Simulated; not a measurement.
# NS2Cl6Sb, r2SCAN: a self-consistent calculation at fixed positions

Program: an electronic-structure code (development build), plane waves with its own PAW datasets. The cell is strained, with displaced atoms. It was generated, and needn't be a real material.

## Input

Lengths are in Å, energies in eV and positions fractional. Keys for the starting density, mixing and convergence are left out.

```yaml
crystal:
  lattice:
    - [-0.038476, 0.082927, 7.28475]
    - [4.686952, -4.031346, 3.570295]
    - [4.644484, 3.936975, -3.620902]
  atoms:
    - { symbol: "N", position: [0.997621, 0.495935, 0.501986] }
    - { symbol: S, position: [0.186731, 0.315854, 0.677827] }
    - { symbol: S, position: [0.823739, 0.679315, 0.30942] }
    - { symbol: Cl, position: [0.300554, 0.707369, 0.298272] }
    - { symbol: Cl, position: [0.715053, 0.291774, 0.711059] }
    - { symbol: Sb, position: [0.000318, 0.0023, 0.007557] }
    - { symbol: Cl, position: [0.234971, 0.192734, 0.164491] }
    - { symbol: Cl, position: [0.246146, 0.816554, 0.832539] }
    - { symbol: Cl, position: [0.751099, 0.184189, 0.174798] }
    - { symbol: Cl, position: [0.743456, 0.832376, 0.820234] }
kpoints:
  mp_grid: { grid: [4, 3, 3], shift: [0.5, 0.5, 0.5] }
magnetization:
  spin_polarized: false
scf:
  occupations: { method: fermi_dirac }
  lower_state_search: "off"
hamiltonian:
  pseudopotentials: { kind: paw }
  xc: r2scan
basis:
  ecutwfc: 500
```

## Result

- Free energy: -15201.1357 eV per cell, -1520.1136 eV per atom (its zero depends on the PAW datasets)
- Energy extrapolated to zero smearing: -15201.1357 eV per cell
- Valence electrons: 74
- k-points at the start of the run: 18
- Spin: not polarised

Electrons near each atom are the smooth valence density's integral over a sphere (radii in Å: N 1.02, S 1.32, Cl 1.28, Sb 1.40). The spheres may overlap, only waves up to 11 Å⁻¹ are summed, and the values aren't ionic charges.

| Atom | Electrons |
|---|---|
| N 1 | 5.49 |
| S 2 | 6.02 |
| S 3 | 5.77 |
| Cl 4 | 6.21 |
| Cl 5 | 6.23 |
| Sb 6 | 13.10 |
| Cl 7 | 6.19 |
| Cl 8 | 6.19 |
| Cl 9 | 6.20 |
| Cl 10 | 6.19 |

Long-wave Fourier components of the smooth valence density, as its integral over the cell times exp(-iG·r), in electrons:

| h k l | d, Å | Re | Im |
|---|---|---|---|
| 0 1 0 | 6.155 | 11.0 | -0.74 |
| 0 0 1 | 6.035 | 12.3 | -0.46 |
| 1 0 -1 | 5.770 | 10.7 | 0.74 |
| 1 1 0 | 5.712 | 10.7 | -0.58 |
| 1 0 0 | 5.463 | 17.7 | 0.12 |
| 1 1 -1 | 5.340 | 17.7 | 0.40 |
| 0 1 1 | 4.665 | 21.1 | -0.12 |
| 0 1 -1 | 4.024 | 20.2 | -0.68 |
| 2 1 -1 | 3.642 | 11.0 | -0.99 |
| 1 -1 -1 | 3.585 | 13.8 | 0.82 |
| 1 2 0 | 3.523 | 13.2 | 0.66 |
| 1 1 1 | 3.511 | 13.2 | -0.66 |
| 1 0 -2 | 3.503 | 13.0 | 0.15 |
| 1 -1 0 | 3.349 | 2.48 | 1.33 |

This state isn't known to be the ground state.
